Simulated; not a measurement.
# ScB12, r2SCAN: a self-consistent calculation at fixed positions

Program: an electronic-structure code (development build), plane waves with its own PAW datasets. The cell matches entry 1511397 of the Crystallography Open Database, at 1.018 times its volume per atom.

## Input

Lengths are in Å, energies in eV and positions fractional. Keys for the starting density, mixing and convergence are left out.

```yaml
crystal:
  lattice:
    - [0.0, 3.723632, 3.723632]
    - [3.723632, 0.0, 3.723632]
    - [3.723632, 3.723632, 0.0]
  atoms:
    - { symbol: Sc, position: [0.0, 0.0, 0.0] }
    - { symbol: B, position: [0.837, 0.5, 0.5] }
    - { symbol: B, position: [0.837, 0.5, 0.163] }
    - { symbol: B, position: [0.5, 0.837, 0.163] }
    - { symbol: B, position: [0.5, 0.837, 0.5] }
    - { symbol: B, position: [0.163, 0.5, 0.5] }
    - { symbol: B, position: [0.5, 0.163, 0.5] }
    - { symbol: B, position: [0.5, 0.163, 0.837] }
    - { symbol: B, position: [0.163, 0.5, 0.837] }
    - { symbol: B, position: [0.163, 0.837, 0.5] }
    - { symbol: B, position: [0.5, 0.5, 0.837] }
    - { symbol: B, position: [0.5, 0.5, 0.163] }
    - { symbol: B, position: [0.837, 0.163, 0.5] }
kpoints:
  mp_grid: { grid: [4, 4, 4], shift: [0.0, 0.0, 0.0] }
magnetization:
  spin_polarized: false
scf:
  occupations: { method: fermi_dirac, width: 0.1074 }
  lower_state_search: "off"
hamiltonian:
  pseudopotentials: { kind: paw }
  xc: r2scan
basis:
  ecutwfc: 500
```

## Result

- Free energy: -4022.0709 eV per cell, -309.3901 eV per atom (its zero depends on the PAW datasets)
- Energy extrapolated to zero smearing: -4022.0175 eV per cell
- Valence electrons: 47
- k-points at the start of the run: 8
- Spin: not polarised

Electrons near each atom are the smooth valence density's integral over a sphere (radii in Å: Sc 1.40, B 1.15). The spheres may overlap, only waves up to 11 Å⁻¹ are summed, and the values aren't ionic charges.

| Atom | Electrons |
|---|---|
| Sc 1 | 9.49 |
| B 2 | 3.48 |
| B 3 | 3.48 |
| B 4 | 3.48 |
| B 5 | 3.48 |
| B 6 | 3.48 |
| B 7 | 3.48 |
| B 8 | 3.48 |
| B 9 | 3.48 |
| B 10 | 3.48 |
| B 11 | 3.48 |
| B 12 | 3.48 |
| B 13 | 3.48 |

Long-wave Fourier components of the smooth valence density, as its integral over the cell times exp(-iG·r), in electrons:

| h k l | d, Å | Re | Im |
|---|---|---|---|
| 0 1 0 | 4.300 | 2.07 | 0.00 |
| 1 0 0 | 4.300 | 2.07 | 0.00 |
| 1 1 1 | 4.300 | 2.07 | 0.00 |
| 0 0 1 | 4.300 | 2.07 | 0.00 |
| 0 1 1 | 3.724 | 6.93 | 0.00 |
| 1 0 1 | 3.724 | 6.93 | 0.00 |
| 1 1 0 | 3.724 | 6.93 | 0.00 |
| 1 2 1 | 2.633 | 2.04 | 0.00 |
| 2 1 1 | 2.633 | 2.04 | 0.00 |
| 1 1 2 | 2.633 | 2.04 | 0.00 |
| 1 -1 0 | 2.633 | 2.04 | 0.00 |
| 0 1 -1 | 2.633 | 2.04 | 0.00 |
| 1 0 -1 | 2.633 | 2.04 | 0.00 |
| 0 2 1 | 2.245 | 6.99 | 0.00 |

This state isn't known to be the ground state.
